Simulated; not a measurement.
# Ge2Ag2Ba, r2SCAN: a self-consistent calculation at fixed positions

Program: an electronic-structure code (development build), plane waves with its own PAW datasets. The cell is a slab in vacuum. It was generated, and needn't be a real material.

## Input

Lengths are in Å, energies in eV and positions fractional. Keys for the starting density, mixing and convergence are left out.

```yaml
crystal:
  lattice:
    - [4.666459, 0.0, 0.0]
    - [-2.718007, 6.117598, 0.0]
    - [0.0, 0.0, 16.516956]
  atoms:
    - { symbol: Ge, position: [0.718281, 0.464169, 0.224849] }
    - { symbol: Ge, position: [0.406635, 0.791369, 0.033918] }
    - { symbol: Ag, position: [0.797136, 0.565601, 0.06582] }
    - { symbol: Ag, position: [0.331296, 0.695302, 0.196373] }
    - { symbol: Ba, position: [0.061796, 0.128941, 0.132632] }
kpoints:
  mp_grid: { grid: [4, 3, 1], shift: [0.0, 0.0, 0.0] }
magnetization:
  spin_polarized: false
scf:
  occupations: { method: fermi_dirac }
  lower_state_search: "off"
hamiltonian:
  pseudopotentials: { kind: paw }
  xc: r2scan
basis:
  ecutwfc: 500
```

## Result

- Free energy: -29776.0745 eV per cell, -5955.2149 eV per atom (its zero depends on the PAW datasets)
- Energy extrapolated to zero smearing: -29775.9996 eV per cell
- Valence electrons: 76
- k-points at the start of the run: 7
- Spin: not polarised

Electrons near each atom are the smooth valence density's integral over a sphere (radii in Å: Ge 1.40, Ag 1.40, Ba 1.40). The spheres may overlap, only waves up to 11 Å⁻¹ are summed, and the values aren't ionic charges.

| Atom | Electrons |
|---|---|
| Ge 1 | 12.65 |
| Ge 2 | 12.63 |
| Ag 3 | 18.01 |
| Ag 4 | 17.99 |
| Ba 5 | 7.33 |

Long-wave Fourier components of the smooth valence density, as its integral over the cell times exp(-iG·r), in electrons:

| h k l | d, Å | Re | Im |
|---|---|---|---|
| 0 0 1 | 16.517 | 45.3 | -48.7 |
| 0 0 2 | 8.258 | -3.19 | -42.2 |
| 0 1 0 | 6.118 | -25.5 | 27.1 |
| 0 1 1 | 5.737 | 2.18 | 38.6 |
| 0 1 -1 | 5.737 | -25.3 | 0.03 |
| 0 0 3 | 5.506 | -10.0 | -7.48 |
| 0 1 2 | 4.916 | 21.3 | 18.3 |
| 0 1 -2 | 4.916 | -5.89 | -6.25 |
| 1 -1 0 | 4.446 | -12.2 | -5.33 |
| 1 -1 1 | 4.293 | -9.99 | 4.18 |
| 1 -1 -1 | 4.293 | -3.55 | -10.3 |
| 1 0 0 | 4.264 | -9.75 | 4.11 |
| 0 0 4 | 4.129 | 13.0 | -1.08 |
| 1 0 1 | 4.129 | -3.20 | 9.08 |

This state isn't known to be the ground state.
